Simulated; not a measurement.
# Co2Cu4O6, PBE: a self-consistent calculation at fixed positions

Program: an electronic-structure code (development build), plane waves with its own PAW datasets. The cell is disordered. It was generated, and needn't be a real material.

## Input

Lengths are in Å, energies in eV and positions fractional. Keys for the starting density, mixing and convergence are left out.

```yaml
crystal:
  lattice:
    - [4.585467, 0.588785, -0.174639]
    - [0.568539, 5.606969, 0.05281]
    - [-0.72353, -0.556095, 5.101242]
  atoms:
    - { symbol: Co, position: [0.000922, 0.579147, 0.989129] }
    - { symbol: Co, position: [0.898144, 0.910363, 0.540211] }
    - { symbol: Cu, position: [0.588469, 0.304236, 0.727403] }
    - { symbol: Cu, position: [0.226183, 0.104514, 0.916556] }
    - { symbol: Cu, position: [0.619557, 0.330032, 0.234362] }
    - { symbol: Cu, position: [0.444469, 0.721879, 0.524791] }
    - { symbol: O, position: [0.951787, 0.000876, 0.163576] }
    - { symbol: O, position: [0.487964, 0.995008, 0.283143] }
    - { symbol: O, position: [0.000372, 0.362019, 0.624281] }
    - { symbol: O, position: [0.098129, 0.311781, 0.268948] }
    - { symbol: O, position: [0.679936, 0.898894, 0.867992] }
    - { symbol: O, position: [0.252033, 0.110066, 0.507869] }
kpoints:
  mp_grid: { grid: [4, 4, 4], shift: [0.0, 0.0, 0.0] }
magnetization:
  spin_polarized: false
scf:
  occupations: { method: fermi_dirac }
  lower_state_search: "off"
hamiltonian:
  pseudopotentials: { kind: paw }
  xc: pbe
basis:
  ecutwfc: 420
```

## Result

- Free energy: -40134.0367 eV per cell, -3344.5031 eV per atom (its zero depends on the PAW datasets)
- Energy extrapolated to zero smearing: -40133.8036 eV per cell
- Valence electrons: 146
- k-points at the start of the run: 36
- Spin: not polarised

Electrons near each atom are the smooth valence density's integral over a sphere (radii in Å: Co 1.39, Cu 1.40, O 0.95). The spheres may overlap, only waves up to 11 Å⁻¹ are summed, and the values aren't ionic charges.

| Atom | Electrons |
|---|---|
| Co 1 | 16.21 |
| Co 2 | 16.53 |
| Cu 3 | 18.47 |
| Cu 4 | 18.67 |
| Cu 5 | 18.45 |
| Cu 6 | 18.48 |
| O 7 | 5.44 |
| O 8 | 5.54 |
| O 9 | 5.48 |
| O 10 | 5.49 |
| O 11 | 5.47 |
| O 12 | 5.53 |

Long-wave Fourier components of the smooth valence density, as the integral over the cell of the density times exp(-iG·r), in electrons:

| h k l | d, Å | Re | Im |
|---|---|---|---|
| 0 1 0 | 5.476 | 9.78 | -18.8 |
| 0 0 1 | 5.075 | -6.83 | 8.75 |
| 1 0 0 | 4.441 | -6.26 | 4.38 |
| 1 1 0 | 3.870 | 5.73 | 0.08 |
| 0 1 -1 | 3.864 | -4.28 | -19.6 |
| 1 0 -1 | 3.664 | 14.3 | -6.94 |
| 0 1 1 | 3.596 | -9.22 | -11.3 |
| 1 1 -1 | 3.422 | -24.2 | 8.96 |
| 1 -1 0 | 3.141 | 4.29 | -19.6 |
| 1 0 1 | 3.093 | 21.3 | -7.51 |
| 1 1 1 | 2.820 | -22.8 | -2.01 |
| 1 -1 -1 | 2.770 | -11.0 | -30.1 |
| 0 2 0 | 2.738 | -9.44 | 10.1 |
| 1 2 0 | 2.586 | -5.01 | -14.0 |

This state isn't known to be the ground state. Spin polarisation was switched off, and a magnetic state may lie much lower.
